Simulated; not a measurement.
# Ti2Ag4Se6, a composed functional: a self-consistent calculation at fixed positions

Program: an electronic-structure code (development build), plane waves with its own PAW datasets. The cell is a known structure type with other elements put in, at an estimated volume. It was generated, and needn't be a real material.

## Input

Lengths are in Å, energies in eV and positions fractional. Keys for the starting density, mixing and convergence are left out.

```yaml
crystal:
  lattice:
    - [0.0, 3.92911, 0.0]
    - [9.788776, -1.964555, 0.0]
    - [0.715281, 0.0, -6.969169]
  atoms:
    - { symbol: Ti, position: [0.35328, 0.70656, 0.0604] }
    - { symbol: Ti, position: [0.64672, 0.29344, 0.9396] }
    - { symbol: Ag, position: [0.28715, 0.5743, 0.4291] }
    - { symbol: Ag, position: [0.71285, 0.4257, 0.5709] }
    - { symbol: Se, position: [0.24744, 0.49488, 0.79081] }
    - { symbol: Se, position: [0.75256, 0.50512, 0.20919] }
    - { symbol: Ag, position: [0.04457, 0.08914, 0.8456] }
    - { symbol: Ag, position: [0.95543, 0.91086, 0.1544] }
    - { symbol: Se, position: [0.41811, 0.83622, 0.36949] }
    - { symbol: Se, position: [0.58189, 0.16378, 0.63051] }
    - { symbol: Se, position: [0.08826, 0.17652, 0.17152] }
    - { symbol: Se, position: [0.91174, 0.82348, 0.82848] }
kpoints:
  mp_grid: { grid: [5, 2, 3], shift: [0.5, 0.0, 0.0] }
magnetization:
  spin_polarized: false
scf:
  occupations: { method: fermi_dirac }
  lower_state_search: "off"
hamiltonian:
  pseudopotentials: { kind: paw }
  xc: { exchange: r2scan, correlation: pbe }
basis:
  ecutwfc: 500
```

## Result

- Free energy: -68294.7172 eV per cell, -5691.2264 eV per atom (its zero depends on the PAW datasets)
- Energy extrapolated to zero smearing: -68294.7074 eV per cell
- Valence electrons: 196
- k-points at the start of the run: 16
- Spin: not polarised

Electrons near each atom are the smooth valence density's integral over a sphere (radii in Å: Ti 1.40, Ag 1.40, Se 1.40). The spheres may overlap, only waves up to 11 Å⁻¹ are summed, and the values aren't ionic charges.

| Atom | Electrons |
|---|---|
| Ti 1 | 10.54 |
| Ti 2 | 10.54 |
| Ag 3 | 18.34 |
| Ag 4 | 18.34 |
| Se 5 | 15.12 |
| Se 6 | 15.12 |
| Ag 7 | 18.32 |
| Ag 8 | 18.32 |
| Se 9 | 15.13 |
| Se 10 | 15.13 |
| Se 11 | 15.08 |
| Se 12 | 15.08 |

Long-wave Fourier components of the smooth valence density, as its integral over the cell times exp(-iG·r), in electrons:

| h k l | d, Å | Re | Im |
|---|---|---|---|
| 0 1 0 | 9.738 | -8.84 | 0.00 |
| 0 0 1 | 6.969 | 9.22 | 0.00 |
| 0 1 1 | 5.963 | 51.9 | 0.00 |
| 0 1 -1 | 5.412 | 2.16 | 0.00 |
| 0 2 0 | 4.869 | 14.7 | 0.00 |
| 0 2 1 | 4.197 | -9.91 | 0.00 |
| 1 0 0 | 3.852 | 11.0 | 0.00 |
| 1 -1 0 | 3.852 | 11.0 | 0.00 |
| 0 2 -1 | 3.813 | -20.1 | 0.00 |
| 0 0 2 | 3.485 | -16.6 | 0.00 |
| 1 0 1 | 3.400 | 28.8 | 0.00 |
| 1 -1 -1 | 3.400 | 28.8 | 0.00 |
| 0 1 2 | 3.393 | -35.7 | 0.00 |
| 1 1 0 | 3.361 | 46.2 | 0.00 |

This state isn't known to be the ground state.
